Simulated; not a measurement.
# AgCd2Au, PBE: a self-consistent calculation at fixed positions

Program: an electronic-structure code (development build), plane waves with its own PAW datasets. The cell is strained, with displaced atoms. It was generated, and needn't be a real material.

## Input

Lengths are in Å, energies in eV and positions fractional. Keys for the starting density, mixing and convergence are left out.

```yaml
crystal:
  lattice:
    - [-0.002057, 3.430351, 3.399643]
    - [3.434842, -0.02395, 3.421537]
    - [3.418187, 3.435589, -0.007295]
  atoms:
    - { symbol: Ag, position: [0.986066, 0.001005, 0.00978] }
    - { symbol: Cd, position: [0.258749, 0.24085, 0.248379] }
    - { symbol: Cd, position: [0.75203, 0.755996, 0.752996] }
    - { symbol: Au, position: [0.496851, 0.48981, 0.508968] }
kpoints:
  mp_grid: { grid: [5, 5, 5], shift: [0.5, 0.5, 0.0] }
magnetization:
  spin_polarized: false
scf:
  occupations: { method: fermi_dirac, width: 0.1355 }
  lower_state_search: "off"
hamiltonian:
  pseudopotentials: { kind: paw }
  xc: pbe
basis:
  ecutwfc: 420
```

## Result

- Free energy: -37249.3159 eV per cell, -9312.3290 eV per atom (its zero depends on the PAW datasets)
- Energy extrapolated to zero smearing: -37249.2790 eV per cell
- Valence electrons: 78
- k-points at the start of the run: 63
- Spin: not polarised

Electrons near each atom are the smooth valence density's integral over a sphere (radii in Å: Ag 1.40, Cd 1.40, Au 1.40). The spheres may overlap, only waves up to 11 Å⁻¹ are summed, and the values aren't ionic charges.

| Atom | Electrons |
|---|---|
| Ag 1 | 17.99 |
| Cd 2 | 18.70 |
| Cd 3 | 18.69 |
| Au 4 | 17.76 |

Long-wave Fourier components of the smooth valence density, as its integral over the cell times exp(-iG·r), in electrons:

| h k l | d, Å | Re | Im |
|---|---|---|---|
| 0 1 0 | 3.983 | 2.10 | -0.99 |
| 0 0 1 | 3.958 | 1.03 | -0.11 |
| 1 0 0 | 3.950 | -0.13 | 1.04 |
| 1 1 1 | 3.946 | -0.69 | -0.06 |
| 1 0 1 | 3.445 | -2.34 | 1.00 |
| 0 1 1 | 3.428 | -2.33 | -1.00 |
| 1 1 0 | 3.414 | -2.45 | 2.91 |
| 1 -1 0 | 2.436 | 42.6 | -0.42 |
| 0 1 -1 | 2.435 | 42.6 | 2.03 |
| 1 2 1 | 2.424 | 42.3 | 0.58 |
| 1 1 2 | 2.423 | 42.4 | -1.44 |
| 2 1 1 | 2.415 | 42.2 | 0.16 |
| 1 0 -1 | 2.414 | 42.1 | 1.59 |
| 1 -1 1 | 2.083 | 0.30 | 1.09 |

This state isn't known to be the ground state.
